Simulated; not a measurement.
# Ge6Y3Cu4, PBE: a self-consistent calculation at fixed positions

Program: an electronic-structure code (development build), plane waves with its own PAW datasets. The cell is a known structure type with other elements put in, at an estimated volume. It was generated, and needn't be a real material.

## Input

Lengths are in Å, energies in eV and positions fractional. Keys for the starting density, mixing and convergence are left out.

```yaml
crystal:
  lattice:
    - [0.0, 4.022981, 0.0]
    - [4.022981, 0.0, 0.0]
    - [2.011491, 2.011491, -15.187347]
  atoms:
    - { symbol: Ge, position: [0.854, 0.854, 0.292] }
    - { symbol: Ge, position: [0.146, 0.146, 0.708] }
    - { symbol: "Y", position: [0.0, 0.0, 0.0] }
    - { symbol: Ge, position: [0.75, 0.25, 0.5] }
    - { symbol: Ge, position: [0.25, 0.75, 0.5] }
    - { symbol: Ge, position: [0.4594, 0.4594, 0.0812] }
    - { symbol: Ge, position: [0.5406, 0.5406, 0.9188] }
    - { symbol: Cu, position: [0.5902, 0.0902, 0.8196] }
    - { symbol: Cu, position: [0.0902, 0.5902, 0.8196] }
    - { symbol: Cu, position: [0.4098, 0.9098, 0.1804] }
    - { symbol: Cu, position: [0.9098, 0.4098, 0.1804] }
    - { symbol: "Y", position: [0.3256, 0.3256, 0.3488] }
    - { symbol: "Y", position: [0.6744, 0.6744, 0.6512] }
kpoints:
  mp_grid: { grid: [5, 5, 2], shift: [0.5, 0.5, 0.0] }
magnetization:
  spin_polarized: false
scf:
  occupations: { method: gaussian, width: 0.0478 }
  lower_state_search: "off"
hamiltonian:
  pseudopotentials: { kind: paw }
  xc: pbe
basis:
  ecutwfc: 420
```

## Result

- Free energy: -63822.6298 eV per cell, -4909.4331 eV per atom (its zero depends on the PAW datasets)
- Energy extrapolated to zero smearing: -63822.6238 eV per cell
- Valence electrons: 193
- k-points at the start of the run: 18
- Spin: not polarised

Electrons near each atom are the smooth valence density's integral over a sphere (radii in Å: Ge 1.40, Y 1.40, Cu 1.40). The spheres may overlap, only waves up to 11 Å⁻¹ are summed, and the values aren't ionic charges.

| Atom | Electrons |
|---|---|
| Ge 1 | 13.01 |
| Ge 2 | 13.01 |
| Y 3 | 8.82 |
| Ge 4 | 12.75 |
| Ge 5 | 12.75 |
| Ge 6 | 13.16 |
| Ge 7 | 13.16 |
| Cu 8 | 18.48 |
| Cu 9 | 18.48 |
| Cu 10 | 18.48 |
| Cu 11 | 18.48 |
| Y 12 | 8.89 |
| Y 13 | 8.89 |

Long-wave Fourier components of the smooth valence density, as its integral over the cell times exp(-iG·r), in electrons:

| h k l | d, Å | Re | Im |
|---|---|---|---|
| 0 0 1 | 15.187 | 19.4 | 0.00 |
| 0 0 2 | 7.594 | -25.9 | 0.00 |
| 0 0 3 | 5.062 | -48.5 | 0.00 |
| 0 1 1 | 3.988 | -7.40 | 0.00 |
| 1 0 1 | 3.988 | -7.40 | 0.00 |
| 0 1 0 | 3.988 | -7.40 | 0.00 |
| 1 0 0 | 3.988 | -7.40 | 0.00 |
| 0 0 4 | 3.797 | 7.28 | 0.00 |
| 0 1 2 | 3.739 | -16.2 | 0.00 |
| 0 1 -1 | 3.739 | -16.2 | 0.00 |
| 1 0 2 | 3.739 | -16.2 | 0.00 |
| 1 0 -1 | 3.739 | -16.2 | 0.00 |
| 0 1 3 | 3.354 | -10.9 | 0.00 |
| 0 1 -2 | 3.354 | -10.9 | 0.00 |

This state isn't known to be the ground state.
